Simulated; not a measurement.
# CH4, r2SCAN: a self-consistent calculation at fixed positions

Program: an electronic-structure code (development build), plane waves with its own PAW datasets. The system is an isolated atom, molecule or cluster in a periodic box.

## Input

Lengths are in Å, energies in eV and positions fractional. Keys for the starting density, mixing and convergence are left out.

```yaml
crystal:
  lattice:
    - [11.474818, 0.0, 0.0]
    - [0.0, 11.550591, 0.0]
    - [0.0, 0.0, 11.180371]
  atoms:
    - { symbol: C, position: [0.506622835, 0.483933422, 0.525726467], spin: 1.0 }
    - { symbol: H, position: [0.423165836, 0.45217353, 0.551454599], spin: 0.0 }
    - { symbol: H, position: [0.51686396, 0.479040886, 0.429676159], spin: 0.0 }
    - { symbol: H, position: [0.514335584, 0.568194963, 0.550279902], spin: 0.0 }
    - { symbol: H, position: [0.576834164, 0.431805037, 0.570323841], spin: 0.0 }
kpoints:
  mp_grid: { grid: [1, 1, 1], shift: [0.0, 0.0, 0.0] }
magnetization:
  spin_polarized: true
scf:
  occupations: { method: gaussian, width: 0.1017 }
hamiltonian:
  pseudopotentials: { kind: paw }
  xc: r2scan
basis:
  ecutwfc: 500
total_charge: -1
```

## Result

- Free energy: -317.9543 eV per cell, -63.5909 eV per atom (its zero depends on the PAW datasets)
- Energy extrapolated to zero smearing: -317.9464 eV per cell
- Valence electrons: 9
- k-points at the start of the run: 1
- Spin: collinear, with every site's spin moment under 0.01 μB

Electrons near each atom are the smooth valence density's integral over a sphere (radii in Å: C 1.06, H 0.66). The spheres may overlap, only waves up to 11 Å⁻¹ are summed, and the values aren't ionic charges.

| Atom | Electrons |
|---|---|
| C 1 | 4.70 |
| H 2 | 0.91 |
| H 3 | 0.89 |
| H 4 | 0.98 |
| H 5 | 0.84 |

Long-wave Fourier components of the smooth valence density, as its integral over the cell times exp(-iG·r), in electrons:

| h k l | d, Å | Re | Im |
|---|---|---|---|
| 0 1 0 | 11.551 | -7.53 | -0.81 |
| 1 0 0 | 11.475 | -7.53 | 0.35 |
| 0 0 1 | 11.180 | -7.41 | 1.24 |
| 1 1 0 | 8.141 | 7.10 | 0.40 |
| 1 -1 0 | 8.141 | 7.00 | -1.02 |
| 0 1 1 | 8.033 | 7.08 | -0.39 |
| 0 1 -1 | 8.033 | 6.80 | 1.85 |
| 1 0 1 | 8.008 | 6.89 | -1.42 |
| 1 0 -1 | 8.008 | 7.01 | 0.81 |
| 1 1 1 | 6.581 | -6.63 | 0.66 |
| 1 1 -1 | 6.581 | -6.49 | -1.41 |
| 1 -1 1 | 6.581 | -6.33 | 1.91 |
| 1 -1 -1 | 6.581 | -6.65 | -0.08 |
| 0 2 0 | 5.775 | 6.18 | 1.42 |

This state isn't known to be the ground state.
